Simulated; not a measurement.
# Sr4Sn2S8, r2SCAN: a self-consistent calculation at fixed positions

Program: an electronic-structure code (development build), plane waves with its own PAW datasets. The cell is strained, with displaced atoms. It was generated, and needn't be a real material.

## Input

Lengths are in Å, energies in eV and positions fractional. Keys for the starting density, mixing and convergence are left out.

```yaml
crystal:
  lattice:
    - [-9.810731, -0.002903, -0.17647]
    - [0.062558, -5.24099, 3.663797]
    - [0.065558, 5.223062, 3.638274]
  atoms:
    - { symbol: Sr, position: [0.007481, 0.23993, 0.232018] }
    - { symbol: Sr, position: [0.478308, 0.166257, 0.175479] }
    - { symbol: Sr, position: [0.729592, 0.50147, 0.844375] }
    - { symbol: Sr, position: [0.251635, 0.920955, 0.503923] }
    - { symbol: Sn, position: [0.753912, 0.903003, 0.424467] }
    - { symbol: Sn, position: [0.254873, 0.401063, 0.884915] }
    - { symbol: S, position: [0.955466, 0.149917, 0.681487] }
    - { symbol: S, position: [0.041881, 0.633501, 0.072695] }
    - { symbol: S, position: [0.566226, 0.1189, 0.652684] }
    - { symbol: S, position: [0.444455, 0.658073, 0.127159] }
    - { symbol: S, position: [0.740457, 0.461409, 0.368393] }
    - { symbol: S, position: [0.273202, 0.34372, 0.508743] }
    - { symbol: S, position: [0.76731, 0.940013, 0.138787] }
    - { symbol: S, position: [0.247955, 0.123904, 0.920084] }
kpoints:
  mp_grid: { grid: [2, 3, 3], shift: [0.0, 0.0, 0.0] }
magnetization:
  spin_polarized: false
scf:
  occupations: { method: fermi_dirac, width: 0.082 }
  lower_state_search: "off"
hamiltonian:
  pseudopotentials: { kind: paw }
  xc: r2scan
basis:
  ecutwfc: 500
```

## Result

- Free energy: -33557.9939 eV per cell, -2396.9996 eV per atom (its zero depends on the PAW datasets)
- Energy extrapolated to zero smearing: -33557.9939 eV per cell
- Valence electrons: 116
- k-points at the start of the run: 10
- Spin: not polarised

Electrons near each atom are the smooth valence density's integral over a sphere (radii in Å: Sr 1.40, Sn 1.40, S 1.32). The spheres may overlap, only waves up to 11 Å⁻¹ are summed, and the values aren't ionic charges.

| Atom | Electrons |
|---|---|
| Sr 1 | 8.00 |
| Sr 2 | 8.03 |
| Sr 3 | 8.03 |
| Sr 4 | 8.13 |
| Sn 5 | 12.71 |
| Sn 6 | 13.01 |
| S 7 | 5.26 |
| S 8 | 5.23 |
| S 9 | 5.36 |
| S 10 | 5.29 |
| S 11 | 5.27 |
| S 12 | 5.52 |
| S 13 | 5.98 |
| S 14 | 6.27 |

Long-wave Fourier components of the smooth valence density, as the integral over the cell of the density times exp(-iG·r), in electrons:

| h k l | d, Å | Re | Im |
|---|---|---|---|
| 1 0 0 | 9.806 | -1.27 | -1.18 |
| 0 1 0 | 6.000 | 4.56 | -17.4 |
| 0 0 1 | 5.973 | 1.48 | -7.57 |
| 0 1 -1 | 5.232 | -27.3 | 4.29 |
| 1 -1 0 | 5.185 | 12.1 | 7.98 |
| 1 0 -1 | 5.169 | -11.0 | -10.8 |
| 1 1 0 | 5.054 | -15.3 | 6.02 |
| 1 0 1 | 5.035 | 9.92 | -11.3 |
| 2 0 0 | 4.903 | -25.2 | 2.16 |
| 1 1 -1 | 4.617 | -7.08 | 1.55 |
| 1 -1 1 | 4.615 | 7.38 | 2.89 |
| 2 -1 0 | 3.851 | 2.80 | 9.67 |
| 2 0 -1 | 3.846 | 6.28 | 12.8 |
| 2 1 0 | 3.744 | 3.50 | -5.77 |

This state isn't known to be the ground state.
